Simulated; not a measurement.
# BiNiO3, LC-ωPBE: a self-consistent calculation at fixed positions

Program: an electronic-structure code (development build), plane waves with its own PAW datasets. The cell is a known structure type with other elements put in, at an estimated volume. It was generated, and needn't be a real material.

## Input

Lengths are in Å, energies in eV and positions fractional. Keys for the starting density, mixing and convergence are left out.

```yaml
crystal:
  lattice:
    - [3.85246237, 0.0, 0.0]
    - [0.0, 3.85246237, 0.0]
    - [0.0, 0.0, 3.94683175]
  atoms:
    - { symbol: Bi, position: [0.0, 0.0, 0.0] }
    - { symbol: Ni, position: [0.5, 0.5, 0.525], spin: 2.0 }
    - { symbol: O, position: [0.5, 0.5, 0.072] }
    - { symbol: O, position: [0.5, 0.0, 0.572] }
    - { symbol: O, position: [0.0, 0.5, 0.572] }
kpoints:
  mp_grid: { grid: [5, 5, 5], shift: [0, 0, 0] }
magnetization:
  spin_polarized: true
scf:
  occupations: { method: cold, width: 0.0908 }
hamiltonian:
  pseudopotentials: { kind: paw }
  xc: lc_wpbe
basis:
  ecutwfc: 420
```

## Result

- Free energy: -19925.6235 eV per cell, -3985.1247 eV per atom (its zero depends on the PAW datasets)
- Energy extrapolated to zero smearing: -19925.6232 eV per cell
- Valence electrons: 51
- k-points at the start of the run: 18
- Spin: collinear
- Total spin moment of the cell: about 1.0 μB

Electrons near each atom are the smooth valence density's integral over a sphere (radii in Å: Bi 1.40, Ni 1.38, O 0.95). The spheres may overlap, only waves up to 11 Å⁻¹ are summed, and the values aren't ionic charges. The spin moments are the program's own, from other spheres that don't overlap.

| Atom | Electrons | Spin moment, μB |
|---|---|---|
| Bi 1 | 12.22 | 0.00 |
| Ni 2 | 18.54 | 1.09 |
| O 3 | 5.70 | -0.03 |
| O 4 | 5.66 | -0.07 |
| O 5 | 5.66 | -0.07 |

Long-wave Fourier components of the smooth valence density, as the integral over the cell of the density times exp(-iG·r), in electrons:

| h k l | d, Å | Re | Im |
|---|---|---|---|
| 0 0 1 | 3.947 | -9.50 | 4.54 |
| 0 1 0 | 3.853 | -10.3 | 0.00 |
| 1 0 0 | 3.853 | -10.3 | 0.00 |
| 0 1 1 | 2.757 | 15.9 | -0.14 |
| 0 1 -1 | 2.757 | 15.9 | 0.14 |
| 1 0 1 | 2.757 | 15.9 | -0.14 |
| 1 0 -1 | 2.757 | 15.9 | 0.14 |
| 1 1 0 | 2.724 | 15.5 | 0.00 |
| 1 -1 0 | 2.724 | 15.5 | 0.00 |
| 1 1 1 | 2.242 | 3.63 | -2.86 |
| 1 1 -1 | 2.242 | 3.63 | 2.86 |
| 1 -1 1 | 2.242 | 3.63 | -2.86 |
| 1 -1 -1 | 2.242 | 3.63 | 2.86 |
| 0 0 2 | 1.973 | 19.6 | -10.1 |

This state isn't known to be the ground state.
